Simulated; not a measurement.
# Gd4Se4, LDA: a self-consistent calculation at fixed positions

Program: an electronic-structure code (development build), plane waves with its own PAW datasets. The cell is strained, with displaced atoms. It was generated, and needn't be a real material.

## Input

Lengths are in Å, energies in eV and positions fractional. Keys for the starting density, mixing and convergence are left out.

```yaml
crystal:
  lattice:
    - [-5.601138, 3.123471, 2.984389]
    - [2.799634, -2.913217, 5.756652]
    - [2.745109, 2.961266, 0.051287]
  atoms:
    - { symbol: Gd, position: [0.969423, 0.018946, 0.027837] }
    - { symbol: Gd, position: [0.013508, 0.515241, 0.533737] }
    - { symbol: Gd, position: [0.488657, 0.747944, 0.273705] }
    - { symbol: Gd, position: [0.525044, 0.23531, 0.758492] }
    - { symbol: Se, position: [0.252133, 0.353458, 0.094932] }
    - { symbol: Se, position: [0.255731, 0.880447, 0.707905] }
    - { symbol: Se, position: [0.741892, 0.09283, 0.404656] }
    - { symbol: Se, position: [0.785713, 0.604147, 0.934223] }
kpoints:
  mp_grid: { grid: [3, 3, 5], shift: [0.0, 0.5, 0.0] }
magnetization:
  spin_polarized: false
scf:
  occupations: { method: gaussian, width: 0.2422 }
  lower_state_search: "off"
hamiltonian:
  pseudopotentials: { kind: paw }
  xc: lda
basis:
  ecutwfc: 420
```

## Result

- Free energy: -58029.4910 eV per cell, -7253.6864 eV per atom (its zero depends on the PAW datasets)
- Energy extrapolated to zero smearing: -58027.8804 eV per cell
- Valence electrons: 136
- k-points at the start of the run: 23
- Spin: not polarised

Electrons near each atom are the smooth valence density's integral over a sphere (radii in Å: Gd 1.40, Se 1.40). The spheres may overlap, only waves up to 11 Å⁻¹ are summed, and the values aren't ionic charges.

| Atom | Electrons |
|---|---|
| Gd 1 | 16.02 |
| Gd 2 | 15.98 |
| Gd 3 | 15.93 |
| Gd 4 | 15.99 |
| Se 5 | 15.17 |
| Se 6 | 15.20 |
| Se 7 | 15.39 |
| Se 8 | 15.21 |

Long-wave Fourier components of the smooth valence density, as its integral over the cell times exp(-iG·r), in electrons:

| h k l | d, Å | Re | Im |
|---|---|---|---|
| 0 1 0 | 6.939 | 3.70 | -1.13 |
| 1 0 0 | 6.827 | 1.70 | 2.66 |
| 1 -1 0 | 5.313 | -6.36 | 1.77 |
| 1 1 0 | 4.516 | -3.06 | 4.67 |
| 0 0 1 | 3.943 | 7.24 | 3.69 |
| 1 0 -1 | 3.785 | -0.81 | -4.19 |
| 0 1 -1 | 3.514 | -5.20 | -2.58 |
| 0 2 0 | 3.470 | 5.11 | -6.64 |
| 2 0 0 | 3.413 | -1.05 | 5.57 |
| 1 -1 -1 | 3.373 | -2.49 | 5.71 |
| 0 1 1 | 3.348 | 0.85 | -2.91 |
| 1 -2 0 | 3.317 | 0.00 | 15.1 |
| 2 -1 0 | 3.279 | 5.88 | -0.38 |
| 1 1 -1 | 3.275 | 1.26 | -6.74 |

This state isn't known to be the ground state.
